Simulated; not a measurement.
# Bi3Se4, Hartree-Fock: a self-consistent calculation at fixed positions

Program: an electronic-structure code (development build), plane waves with its own PAW datasets. The cell is strained, with displaced atoms. It was generated, and needn't be a real material.

## Input

Lengths are in Å, energies in eV and positions fractional. Keys for the starting density, mixing and convergence are left out.

```yaml
crystal:
  lattice:
    - [4.148033, 0.019463, 0.050617]
    - [-2.057161, 3.543896, -0.061816]
    - [-1.906872, 1.040287, 13.448377]
  atoms:
    - { symbol: Bi, position: [0.993608, 0.001694, 0.001497] }
    - { symbol: Bi, position: [0.441925, 0.574105, 0.286576] }
    - { symbol: Bi, position: [0.578367, 0.434686, 0.715998] }
    - { symbol: Se, position: [0.126784, 0.849628, 0.419196] }
    - { symbol: Se, position: [0.857267, 0.131365, 0.584003] }
    - { symbol: Se, position: [0.283289, 0.716245, 0.854911] }
    - { symbol: Se, position: [0.716277, 0.288955, 0.141561] }
kpoints:
  mp_grid: { grid: [3, 4, 1], shift: [0, 0, 0] }
magnetization:
  spin_polarized: false
scf:
  occupations: { method: fermi_dirac, width: 0.0725 }
hamiltonian:
  pseudopotentials: { kind: paw }
  xc: hf
basis:
  ecutwfc: 420
```

## Result

The hybrid ran on the mesh above. Its free energy and density were then corrected to a 5×5×2 mesh, by adding the change that a PBE run showed between the two meshes.

- Free energy: -58496.9676 eV per cell, -8356.7097 eV per atom (its zero depends on the PAW datasets)
- Valence electrons: 109
- k-points at the start of the run: 7
- Spin: not polarised

Electrons near each atom are the smooth valence density's integral over a sphere (radii in Å: Bi 1.40, Se 1.40). The spheres may overlap, only waves up to 11 Å⁻¹ are summed, and the values aren't ionic charges.

| Atom | Electrons |
|---|---|
| Bi 1 | 12.47 |
| Bi 2 | 12.48 |
| Bi 3 | 12.48 |
| Se 4 | 14.87 |
| Se 5 | 14.90 |
| Se 6 | 15.06 |
| Se 7 | 15.05 |

Long-wave Fourier components of the smooth valence density, as its integral over the cell times exp(-iG·r), in electrons:

| h k l | d, Å | Re | Im |
|---|---|---|---|
| 0 0 1 | 13.481 | 0.24 | 0.42 |
| 0 0 2 | 6.740 | -1.96 | -0.32 |
| 0 0 3 | 4.494 | -0.54 | -1.39 |
| 1 0 0 | 3.586 | 3.33 | 2.19 |
| 0 1 0 | 3.546 | 2.29 | 1.33 |
| 1 -1 -1 | 3.543 | 2.55 | 0.95 |
| 1 0 -1 | 3.535 | -6.46 | -0.25 |
| 1 -1 0 | 3.531 | -4.75 | -0.29 |
| 0 1 1 | 3.487 | -5.56 | -0.62 |
| 1 0 1 | 3.401 | -2.15 | -0.20 |
| 0 1 -1 | 3.374 | -2.26 | -1.85 |
| 0 0 4 | 3.370 | -12.6 | -1.17 |
| 1 -1 -2 | 3.331 | -3.04 | 0.40 |
| 1 -1 1 | 3.301 | -9.98 | -0.55 |

This state isn't known to be the ground state.
